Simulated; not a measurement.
# B2In, r2SCAN: a self-consistent calculation at fixed positions

Program: an electronic-structure code (development build), plane waves with its own PAW datasets. The cell is a known structure type with other elements put in, then strained and with its atoms displaced. It was generated, and needn't be a real material.

## Input

Lengths are in Å, energies in eV and positions fractional. Keys for the starting density, mixing and convergence are left out.

```yaml
crystal:
  lattice:
    - [3.340746, 0.01023, -0.002629]
    - [-1.661514, 2.892269, 0.006789]
    - [-0.002828, 0.006801, 3.598526]
  atoms:
    - { symbol: B, position: [0.265895, 0.587139, 0.491271] }
    - { symbol: B, position: [0.742821, 0.345345, 0.48149] }
    - { symbol: In, position: [0.964999, 0.864075, 0.024839] }
kpoints:
  mp_grid: { grid: [6, 6, 5], shift: [0.0, 0.0, 0.0] }
magnetization:
  spin_polarized: false
scf:
  occupations: { method: tetrahedron }
  lower_state_search: "off"
hamiltonian:
  pseudopotentials: { kind: paw }
  xc: r2scan
basis:
  ecutwfc: 500
```

## Result

- Free energy: -5921.7266 eV per cell, -1973.9089 eV per atom (its zero depends on the PAW datasets)
- Valence electrons: 19
- k-points at the start of the run: 92
- Spin: not polarised

Electrons near each atom are the smooth valence density's integral over a sphere (radii in Å: B 1.15, In 1.40). The spheres may overlap, only waves up to 11 Å⁻¹ are summed, and the values aren't ionic charges.

| Atom | Electrons |
|---|---|
| B 1 | 3.06 |
| B 2 | 3.12 |
| In 3 | 11.65 |

Long-wave Fourier components of the smooth valence density, as its integral over the cell times exp(-iG·r), in electrons:

| h k l | d, Å | Re | Im |
|---|---|---|---|
| 0 0 1 | 3.599 | 5.03 | -1.65 |
| 1 0 0 | 2.902 | 7.03 | 1.63 |
| 0 1 0 | 2.897 | 2.89 | 5.12 |
| 1 -1 0 | 2.886 | 4.21 | -3.94 |
| 0 1 1 | 2.261 | 5.37 | 3.95 |
| 1 0 1 | 2.260 | 5.66 | 0.36 |
| 1 0 -1 | 2.258 | 5.18 | 2.06 |
| 1 -1 -1 | 2.255 | 5.96 | -2.90 |
| 0 1 -1 | 2.253 | 4.12 | 4.89 |
| 1 -1 1 | 2.248 | 4.86 | -4.10 |
| 0 0 2 | 1.799 | 4.37 | -1.14 |
| 1 1 0 | 1.677 | 1.70 | 3.13 |
| 2 -1 0 | 1.670 | 3.24 | -1.42 |
| 1 -2 0 | 1.668 | 0.57 | -3.64 |

This state isn't known to be the ground state.
